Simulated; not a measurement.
# LaHf5, r2SCAN: a self-consistent calculation at fixed positions

Program: an electronic-structure code (development build), plane waves with its own PAW datasets. The cell is a known structure type with other elements put in, then strained and with its atoms displaced. It was generated, and needn't be a real material.

## Input

Lengths are in Å, energies in eV and positions fractional. Keys for the starting density, mixing and convergence are left out.

```yaml
crystal:
  lattice:
    - [6.032971, -0.013972, -0.010452]
    - [-3.028586, 5.245738, 0.008915]
    - [-0.008177, 0.003333, 4.750075]
  atoms:
    - { symbol: La, position: [0.984857, 0.981553, 0.008518] }
    - { symbol: Hf, position: [0.485, 0.990624, 0.504986] }
    - { symbol: Hf, position: [0.491485, 0.500416, 0.514433] }
    - { symbol: Hf, position: [0.992401, 0.504127, 0.502692] }
    - { symbol: Hf, position: [0.339875, 0.664197, 0.99915] }
    - { symbol: Hf, position: [0.683323, 0.348772, 0.011403] }
kpoints:
  mp_grid: { grid: [4, 4, 4], shift: [0.0, 0.5, 0.5] }
magnetization:
  spin_polarized: false
scf:
  occupations: { method: cold, width: 0.0476 }
  lower_state_search: "off"
hamiltonian:
  pseudopotentials: { kind: paw }
  xc: r2scan
basis:
  ecutwfc: 500
```

## Result

- Free energy: -84927.3241 eV per cell, -14154.5540 eV per atom (its zero depends on the PAW datasets)
- Energy extrapolated to zero smearing: -84927.3250 eV per cell
- Valence electrons: 141
- k-points at the start of the run: 32
- Spin: not polarised

Electrons near each atom are the smooth valence density's integral over a sphere (radii in Å: La 1.40, Hf 1.40). The spheres may overlap, only waves up to 11 Å⁻¹ are summed, and the values aren't ionic charges.

| Atom | Electrons |
|---|---|
| La 1 | 8.18 |
| Hf 2 | 24.12 |
| Hf 3 | 24.16 |
| Hf 4 | 24.18 |
| Hf 5 | 24.15 |
| Hf 6 | 24.12 |

Long-wave Fourier components of the smooth valence density, as its integral over the cell times exp(-iG·r), in electrons:

| h k l | d, Å | Re | Im |
|---|---|---|---|
| 0 1 0 | 5.239 | -39.5 | 3.89 |
| 1 -1 0 | 5.239 | -36.2 | -0.64 |
| 1 0 0 | 5.218 | -35.8 | 0.03 |
| 0 0 1 | 4.750 | -14.6 | 1.21 |
| 1 -1 -1 | 3.525 | 7.37 | 0.34 |
| 0 1 1 | 3.521 | 2.05 | -1.20 |
| 1 0 -1 | 3.517 | 4.56 | 5.42 |
| 0 1 -1 | 3.517 | 4.49 | 0.78 |
| 1 -1 1 | 3.512 | 4.68 | 2.72 |
| 1 0 1 | 3.509 | 7.55 | 1.85 |
| 1 -2 0 | 3.029 | 21.4 | 0.93 |
| 1 1 0 | 3.017 | 21.2 | -5.25 |
| 2 -1 0 | 3.016 | 21.4 | -5.07 |
| 0 2 0 | 2.619 | 37.4 | 2.62 |

This state isn't known to be the ground state.
